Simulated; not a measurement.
# Na5Lu, r2SCAN: a self-consistent calculation at fixed positions

Program: an electronic-structure code (development build), plane waves with its own PAW datasets. The cell is a known structure type with other elements put in, then strained and with its atoms displaced. It was generated, and needn't be a real material.

## Input

Lengths are in Å, energies in eV and positions fractional. Keys for the starting density, mixing and convergence are left out.

```yaml
crystal:
  lattice:
    - [5.491414, -0.033133, 0.133379]
    - [-2.774401, 4.692873, 0.104295]
    - [0.109435, 0.161992, 4.687476]
  atoms:
    - { symbol: Na, position: [0.324783, 0.669086, 0.002606] }
    - { symbol: Na, position: [0.663067, 0.336154, 0.006184] }
    - { symbol: Lu, position: [0.999734, 0.988207, 0.99893] }
    - { symbol: Na, position: [0.496196, 0.998056, 0.500889] }
    - { symbol: Na, position: [0.487631, 0.495218, 0.496443] }
    - { symbol: Na, position: [0.001673, 0.504339, 0.516074] }
kpoints:
  mp_grid: { grid: [4, 4, 4], shift: [0.0, 0.0, 0.0] }
magnetization:
  spin_polarized: false
scf:
  occupations: { method: fermi_dirac }
  lower_state_search: "off"
hamiltonian:
  pseudopotentials: { kind: paw }
  xc: r2scan
basis:
  ecutwfc: 500
```

## Result

- Free energy: -22181.1433 eV per cell, -3696.8572 eV per atom (its zero depends on the PAW datasets)
- Energy extrapolated to zero smearing: -22181.0747 eV per cell
- Valence electrons: 70
- k-points at the start of the run: 36
- Spin: not polarised

Electrons near each atom are the smooth valence density's integral over a sphere (radii in Å: Na 1.40, Lu 1.40). The spheres may overlap, only waves up to 11 Å⁻¹ are summed, and the values aren't ionic charges.

| Atom | Electrons |
|---|---|
| Na 1 | 8.61 |
| Na 2 | 8.60 |
| Lu 3 | 22.78 |
| Na 4 | 8.52 |
| Na 5 | 8.52 |
| Na 6 | 8.52 |

Long-wave Fourier components of the smooth valence density, as its integral over the cell times exp(-iG·r), in electrons:

| h k l | d, Å | Re | Im |
|---|---|---|---|
| 1 -1 0 | 4.761 | 5.29 | -1.81 |
| 1 0 0 | 4.700 | 5.74 | -1.11 |
| 0 0 1 | 4.674 | 13.2 | 0.36 |
| 0 1 0 | 4.667 | 5.41 | 1.74 |
| 1 0 1 | 3.450 | 18.6 | 1.67 |
| 0 1 1 | 3.428 | 18.0 | 1.22 |
| 1 -1 1 | 3.344 | 17.7 | -2.39 |
| 1 -1 -1 | 3.326 | 17.8 | -1.24 |
| 1 0 -1 | 3.193 | 17.6 | -0.57 |
| 0 1 -1 | 3.191 | 17.6 | 1.54 |
| 2 -1 0 | 2.743 | 22.4 | -0.59 |
| 1 -2 0 | 2.724 | 22.2 | -1.30 |
| 1 1 0 | 2.690 | 22.2 | 2.17 |
| 1 1 1 | 2.422 | 32.8 | -0.26 |

This state isn't known to be the ground state.
